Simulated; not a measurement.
# Pb2Sb2O4Cl2, a composed functional: a self-consistent calculation at fixed positions

Program: an electronic-structure code (development build), plane waves with its own PAW datasets. The cell matches entry 9010005 of the Crystallography Open Database, at 1.009 times its volume per atom.

## Input

Lengths are in Å, energies in eV and positions fractional. Keys for the starting density, mixing and convergence are left out.

```yaml
crystal:
  lattice:
    - [5.620571, 0.0, 0.0]
    - [2.810286, -6.1417, 0.0]
    - [0.0, 0.0, -5.465085]
  atoms:
    - { symbol: Pb, position: [0.3812, 0.2376, 0.75] }
    - { symbol: Pb, position: [0.6188, 0.7624, 0.25] }
    - { symbol: Sb, position: [0.0795, 0.841, 0.75] }
    - { symbol: Sb, position: [0.9205, 0.159, 0.25] }
    - { symbol: O, position: [0.2183, 0.0, 0.0] }
    - { symbol: O, position: [0.7817, 0.0, 0.5] }
    - { symbol: O, position: [0.7817, 0.0, 0.0] }
    - { symbol: O, position: [0.2183, 0.0, 0.5] }
    - { symbol: Cl, position: [0.7458, 0.5084, 0.75] }
    - { symbol: Cl, position: [0.2542, 0.4916, 0.25] }
kpoints:
  mp_grid: { grid: [4, 3, 4], shift: [0.5, 0.5, 0.5] }
magnetization:
  spin_polarized: false
scf:
  occupations: { method: fermi_dirac }
  lower_state_search: "off"
hamiltonian:
  pseudopotentials: { kind: paw }
  xc: { exchange: r2scan, correlation: pbe }
basis:
  ecutwfc: 500
```

## Result

- Free energy: -41281.6117 eV per cell, -4128.1612 eV per atom (its zero depends on the PAW datasets)
- Energy extrapolated to zero smearing: -41281.6117 eV per cell
- Valence electrons: 96
- k-points at the start of the run: 12
- Spin: not polarised

Electrons near each atom are the smooth valence density's integral over a sphere (radii in Å: Pb 1.40, Sb 1.40, O 0.95, Cl 1.28). The spheres may overlap, only waves up to 11 Å⁻¹ are summed, and the values aren't ionic charges.

| Atom | Electrons |
|---|---|
| Pb 1 | 11.74 |
| Pb 2 | 11.74 |
| Sb 3 | 13.22 |
| Sb 4 | 13.22 |
| O 5 | 5.76 |
| O 6 | 5.76 |
| O 7 | 5.76 |
| O 8 | 5.76 |
| Cl 9 | 6.22 |
| Cl 10 | 6.22 |

Long-wave Fourier components of the smooth valence density, as its integral over the cell times exp(-iG·r), in electrons:

| h k l | d, Å | Re | Im |
|---|---|---|---|
| 0 1 0 | 6.142 | 26.0 | 0.00 |
| 1 0 0 | 5.111 | 9.17 | 0.00 |
| 1 1 0 | 5.111 | 9.17 | 0.00 |
| 0 1 1 | 4.083 | 0.36 | 0.00 |
| 0 1 -1 | 4.083 | -0.36 | 0.00 |
| 1 0 1 | 3.733 | 13.0 | 0.00 |
| 1 0 -1 | 3.733 | -13.0 | 0.00 |
| 1 1 1 | 3.733 | -13.0 | 0.00 |
| 1 1 -1 | 3.733 | 13.0 | 0.00 |
| 1 2 0 | 3.309 | 15.6 | 0.00 |
| 1 -1 0 | 3.309 | 15.6 | 0.00 |
| 0 2 0 | 3.071 | 3.01 | 0.00 |
| 1 2 1 | 2.831 | -34.1 | 0.00 |
| 1 2 -1 | 2.831 | 34.1 | 0.00 |

This state isn't known to be the ground state.
